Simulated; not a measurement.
# Ce2Mn2O4, PBE: a self-consistent calculation at fixed positions

Program: an electronic-structure code (development build), plane waves with its own PAW datasets. The cell is a known structure type with other elements put in, at an estimated volume. It was generated, and needn't be a real material.

## Input

Lengths are in Å, energies in eV and positions fractional. Keys for the starting density, mixing and convergence are left out.

```yaml
crystal:
  lattice:
    - [3.65069313, 0.0, 0.0]
    - [1.82534657, -8.3402177, 0.0]
    - [0.0, 0.0, -3.991193]
  atoms:
    - { symbol: Ce, position: [0.331, 0.338, 0.75], spin: 0.0 }
    - { symbol: Ce, position: [0.669, 0.662, 0.25], spin: 0.0 }
    - { symbol: Mn, position: [0.061, 0.878, 0.75], spin: -0.05 }
    - { symbol: Mn, position: [0.939, 0.122, 0.25], spin: -0.05 }
    - { symbol: O, position: [0.945, 0.11, 0.75] }
    - { symbol: O, position: [0.055, 0.89, 0.25] }
    - { symbol: O, position: [0.181, 0.638, 0.75] }
    - { symbol: O, position: [0.819, 0.362, 0.25] }
kpoints:
  mp_grid: { grid: [5, 2, 5], shift: [0.5, 0.5, 0.5] }
magnetization:
  spin_polarized: true
scf:
  occupations: { method: fermi_dirac }
hamiltonian:
  pseudopotentials: { kind: paw }
  xc: pbe
basis:
  ecutwfc: 420
```

## Result

- Free energy: -23225.3112 eV per cell, -2903.1639 eV per atom (its zero depends on the PAW datasets)
- Valence electrons: 78
- Spin: collinear
- Total spin moment of the cell: about -4.0 μB

Electrons near each atom are the smooth valence density's integral over a sphere (radii in Å: Ce 1.40, Mn 1.40, O 0.95). The spheres may overlap, only waves up to 11 Å⁻¹ are summed, and the values aren't ionic charges. The spin moments are the program's own, from other spheres that don't overlap.

| Atom | Electrons | Spin moment, μB |
|---|---|---|
| Ce 1 | 9.34 | 1.00 |
| Ce 2 | 9.34 | 1.00 |
| Mn 3 | 14.87 | -2.80 |
| Mn 4 | 14.87 | -2.80 |
| O 5 | 5.72 | -0.07 |
| O 6 | 5.72 | -0.07 |
| O 7 | 5.62 | -0.04 |
| O 8 | 5.62 | -0.04 |

Long-wave Fourier components of the smooth valence density, as its integral over the cell times exp(-iG·r), in electrons:

| h k l | d, Å | Re | Im |
|---|---|---|---|
| 0 1 0 | 8.340 | 10.9 | 0.00 |
| 0 2 0 | 4.170 | -5.21 | 0.00 |
| 0 1 1 | 3.600 | -6.96 | 0.00 |
| 0 1 -1 | 3.600 | 6.96 | 0.00 |
| 1 0 0 | 3.566 | 28.4 | 0.00 |
| 1 1 0 | 3.566 | 28.4 | 0.00 |
| 1 2 0 | 3.052 | 13.9 | 0.00 |
| 1 -1 0 | 3.052 | 13.9 | 0.00 |
| 0 2 1 | 2.883 | -10.9 | 0.00 |
| 0 2 -1 | 2.883 | 10.9 | 0.00 |
| 0 3 0 | 2.780 | -2.10 | 0.00 |
| 1 0 1 | 2.659 | 18.3 | 0.00 |
| 1 0 -1 | 2.659 | -18.3 | 0.00 |
| 1 1 1 | 2.659 | -18.3 | 0.00 |

This state isn't known to be the ground state. An open f shell has many self-consistent states, and a run often ends in a higher one.
